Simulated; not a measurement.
# Au3Pr3In3, PBE: a self-consistent calculation at fixed positions

Program: an electronic-structure code (development build), plane waves with its own PAW datasets. The cell is a known structure type with other elements put in, at an estimated volume. It was generated, and needn't be a real material.

## Input

Lengths are in Å, energies in eV and positions fractional. Keys for the starting density, mixing and convergence are left out.

```yaml
crystal:
  lattice:
    - [7.69957494, 0.0, 0.0]
    - [-3.84978747, 6.66803192, 0.0]
    - [0.0, 0.0, 3.9797803]
  atoms:
    - { symbol: Au, position: [0.0, 0.0, 0.5], spin: 0.0 }
    - { symbol: Au, position: [0.3333, 0.6667, 0.0], spin: 0.0 }
    - { symbol: Au, position: [0.6667, 0.3333, 0.0], spin: 0.0 }
    - { symbol: Pr, position: [0.595, 0.0, 0.5], spin: 2.0 }
    - { symbol: Pr, position: [0.405, 0.405, 0.5], spin: 2.0 }
    - { symbol: Pr, position: [0.0, 0.595, 0.5], spin: 2.0 }
    - { symbol: In, position: [0.255, 0.0, 0.0], spin: 0.0 }
    - { symbol: In, position: [0.745, 0.745, 0.0], spin: 0.0 }
    - { symbol: In, position: [0.0, 0.255, 0.0], spin: 0.0 }
kpoints:
  mp_grid: { grid: [3, 3, 5], shift: [0.0, 0.0, 0.5] }
magnetization:
  spin_polarized: true
scf:
  occupations: { method: fermi_dirac, width: 0.013 }
hamiltonian:
  pseudopotentials: { kind: paw }
  xc: pbe
basis:
  ecutwfc: 420
```

## Result

- Free energy: -77050.7781 eV per cell, -8561.1976 eV per atom (its zero depends on the PAW datasets)
- Energy extrapolated to zero smearing: -77050.7734 eV per cell
- Valence electrons: 135
- k-points at the start of the run: 12
- Spin: collinear
- Total spin moment of the cell: about 7.2 μB

Electrons near each atom are the smooth valence density's integral over a sphere (radii in Å: Au 1.40, Pr 1.40, In 1.40). The spheres may overlap, only waves up to 11 Å⁻¹ are summed, and the values aren't ionic charges. The spin moments are the program's own, from other spheres that don't overlap.

| Atom | Electrons | Spin moment, μB |
|---|---|---|
| Au 1 | 18.04 | 0.02 |
| Au 2 | 17.98 | 0.01 |
| Au 3 | 17.98 | 0.01 |
| Pr 4 | 10.50 | 2.16 |
| Pr 5 | 10.50 | 2.16 |
| Pr 6 | 10.50 | 2.16 |
| In 7 | 11.61 | 0.00 |
| In 8 | 11.61 | 0.00 |
| In 9 | 11.61 | 0.00 |

Long-wave Fourier components of the smooth valence density, as its integral over the cell times exp(-iG·r), in electrons:

| h k l | d, Å | Re | Im |
|---|---|---|---|
| 1 0 0 | 6.668 | 3.73 | 0.00 |
| 0 1 0 | 6.668 | 3.73 | 0.00 |
| 1 -1 0 | 6.668 | 3.72 | 0.00 |
| 0 0 1 | 3.980 | 18.9 | 0.00 |
| 1 1 0 | 3.850 | 22.7 | -3.32 |
| 1 -2 0 | 3.850 | 22.7 | -3.32 |
| 2 -1 0 | 3.850 | 22.7 | 3.32 |
| 0 1 1 | 3.417 | -13.8 | 0.00 |
| 0 1 -1 | 3.417 | -13.8 | 0.00 |
| 1 0 1 | 3.417 | -13.8 | 0.00 |
| 1 0 -1 | 3.417 | -13.8 | 0.00 |
| 1 -1 1 | 3.417 | -13.8 | 0.00 |
| 1 -1 -1 | 3.417 | -13.8 | 0.00 |
| 2 0 0 | 3.334 | 2.92 | 0.00 |

This state isn't known to be the ground state. An open f shell has many self-consistent states, and a run often ends in a higher one.
